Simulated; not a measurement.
# Ag8Au4, r2SCAN: a self-consistent calculation at fixed positions

Program: an electronic-structure code (development build), plane waves with its own PAW datasets. The cell is a known structure type with other elements put in, then strained and with its atoms displaced. It was generated, and needn't be a real material.

## Input

Lengths are in Å, energies in eV and positions fractional. Keys for the starting density, mixing and convergence are left out.

```yaml
crystal:
  lattice:
    - [4.185843, 0.043985, 0.000347]
    - [0.071721, 6.942845, 0.155086]
    - [0.000621, 0.170529, 7.310205]
  atoms:
    - { symbol: Ag, position: [0.778456, 0.108107, 0.430708] }
    - { symbol: Ag, position: [0.643763, 0.902654, 0.933289] }
    - { symbol: Ag, position: [0.334054, 0.399015, 0.560248] }
    - { symbol: Ag, position: [0.168501, 0.619398, 0.118077] }
    - { symbol: Ag, position: [0.441013, 0.733505, 0.390568] }
    - { symbol: Ag, position: [0.034829, 0.26772, 0.896148] }
    - { symbol: Ag, position: [0.906178, 0.742761, 0.628417] }
    - { symbol: Ag, position: [0.503969, 0.266034, 0.140045] }
    - { symbol: Au, position: [0.087156, 0.970412, 0.128978] }
    - { symbol: Au, position: [0.341828, 0.022145, 0.661189] }
    - { symbol: Au, position: [0.625329, 0.491078, 0.832058] }
    - { symbol: Au, position: [0.863945, 0.511296, 0.344902] }
kpoints:
  mp_grid: { grid: [4, 3, 3], shift: [0.5, 0.0, 0.5] }
magnetization:
  spin_polarized: false
scf:
  occupations: { method: fermi_dirac, width: 0.1007 }
  lower_state_search: "off"
hamiltonian:
  pseudopotentials: { kind: paw }
  xc: r2scan
basis:
  ecutwfc: 500
```

## Result

- Free energy: -113479.1329 eV per cell, -9456.5944 eV per atom (its zero depends on the PAW datasets)
- Energy extrapolated to zero smearing: -113479.0794 eV per cell
- Valence electrons: 228
- k-points at the start of the run: 18
- Spin: not polarised

Electrons near each atom are the smooth valence density's integral over a sphere (radii in Å: Ag 1.40, Au 1.40). The spheres may overlap, only waves up to 11 Å⁻¹ are summed, and the values aren't ionic charges.

| Atom | Electrons |
|---|---|
| Ag 1 | 18.17 |
| Ag 2 | 18.31 |
| Ag 3 | 18.33 |
| Ag 4 | 18.61 |
| Ag 5 | 18.45 |
| Ag 6 | 18.38 |
| Ag 7 | 18.26 |
| Ag 8 | 18.20 |
| Au 9 | 18.12 |
| Au 10 | 18.03 |
| Au 11 | 18.14 |
| Au 12 | 18.37 |

Long-wave Fourier components of the smooth valence density, as its integral over the cell times exp(-iG·r), in electrons:

| h k l | d, Å | Re | Im |
|---|---|---|---|
| 0 0 1 | 7.305 | -2.25 | -4.07 |
| 0 1 0 | 6.936 | -5.62 | 1.74 |
| 0 1 1 | 5.149 | 11.5 | -4.55 |
| 0 1 -1 | 4.919 | 2.39 | -15.0 |
| 1 0 0 | 4.185 | -5.03 | 2.10 |
| 0 0 2 | 3.652 | 14.9 | -4.50 |
| 1 0 -1 | 3.632 | 12.4 | 2.23 |
| 1 0 1 | 3.631 | 3.00 | -9.79 |
| 1 1 0 | 3.617 | -1.51 | 7.19 |
| 1 -1 0 | 3.551 | 3.23 | -4.01 |
| 0 2 0 | 3.468 | 9.23 | 1.39 |
| 0 1 2 | 3.294 | 15.0 | -17.3 |
| 1 1 1 | 3.272 | 16.7 | -30.0 |
| 1 -1 -1 | 3.224 | -0.14 | -24.1 |

This state isn't known to be the ground state.
